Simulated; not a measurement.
# Pt4Dy2, r2SCAN +U: a self-consistent calculation at fixed positions

Program: an electronic-structure code (development build), plane waves with its own PAW datasets. The cell is strained, with displaced atoms. It was generated, and needn't be a real material.

## Input

Lengths are in Å, energies in eV and positions fractional. Keys for the starting density, mixing and convergence are left out.

```yaml
crystal:
  lattice:
    - [-0.043226, 3.767832, 3.67905]
    - [3.851296, -0.037512, 3.673335]
    - [3.907193, 3.818015, -0.093409]
  atoms:
    - { symbol: Pt, position: [0.622265, 0.657792, 0.617685] }
    - { symbol: Pt, position: [0.092616, 0.653162, 0.633323] }
    - { symbol: Pt, position: [0.710756, 0.644023, 0.064834] }
    - { symbol: Pt, position: [0.648732, 0.099389, 0.688227] }
    - { symbol: Dy, position: [0.037147, 0.939122, 0.014039], spin: 5.0 }
    - { symbol: Dy, position: [0.229193, 0.249698, 0.313869], spin: 5.0 }
kpoints:
  mp_grid: { grid: [4, 4, 4], shift: [0.0, 0.0, 0.5] }
magnetization:
  spin_polarized: true
scf:
  occupations: { method: fermi_dirac }
hamiltonian:
  pseudopotentials: { kind: paw }
  xc: r2scan
  hubbard:
    projectors: all-electron-ortho-atomic
    sites: [{ species: Dy, l: f, u_eff: 5.16 }]
basis:
  ecutwfc: 500
```

## Result

- Free energy: -71385.7599 eV per cell, -11897.6266 eV per atom (its zero depends on the PAW datasets)
- Energy extrapolated to zero smearing: -71385.7107 eV per cell
- Valence electrons: 112
- k-points at the start of the run: 32
- Spin: collinear
- Total spin moment of the cell: about 10.3 μB

Electrons near each atom are the smooth valence density's integral over a sphere (radii in Å: Pt 1.40, Dy 1.40). The spheres may overlap, only waves up to 11 Å⁻¹ are summed, and the values aren't ionic charges. The spin moments are the program's own, from other spheres that don't overlap.

| Atom | Electrons | Spin moment, μB |
|---|---|---|
| Pt 1 | 17.26 | -0.04 |
| Pt 2 | 17.57 | -0.04 |
| Pt 3 | 17.68 | -0.04 |
| Pt 4 | 17.48 | -0.03 |
| Dy 5 | 17.90 | 5.06 |
| Dy 6 | 17.78 | 5.10 |

Long-wave Fourier components of the smooth valence density, as its integral over the cell times exp(-iG·r), in electrons:

| h k l | d, Å | Re | Im |
|---|---|---|---|
| 0 0 1 | 4.477 | -2.96 | 11.9 |
| 1 0 0 | 4.397 | 6.93 | 8.09 |
| 0 1 0 | 4.391 | 1.37 | 16.5 |
| 1 1 1 | 4.330 | -4.62 | 2.41 |
| 0 1 1 | 3.900 | -4.81 | 9.68 |
| 1 0 1 | 3.811 | -5.98 | 0.87 |
| 1 1 0 | 3.721 | -10.8 | 3.16 |
| 1 1 2 | 2.729 | 17.7 | -15.2 |
| 1 0 -1 | 2.728 | 25.3 | 11.8 |
| 1 -1 0 | 2.722 | 20.9 | -7.68 |
| 0 1 -1 | 2.694 | 22.9 | 5.52 |
| 1 2 1 | 2.658 | 20.9 | 1.73 |
| 2 1 1 | 2.632 | 18.0 | -15.7 |
| 0 1 2 | 2.361 | 24.2 | 25.3 |

This state isn't known to be the ground state. An open f shell has many self-consistent states, and a run often ends in a higher one.
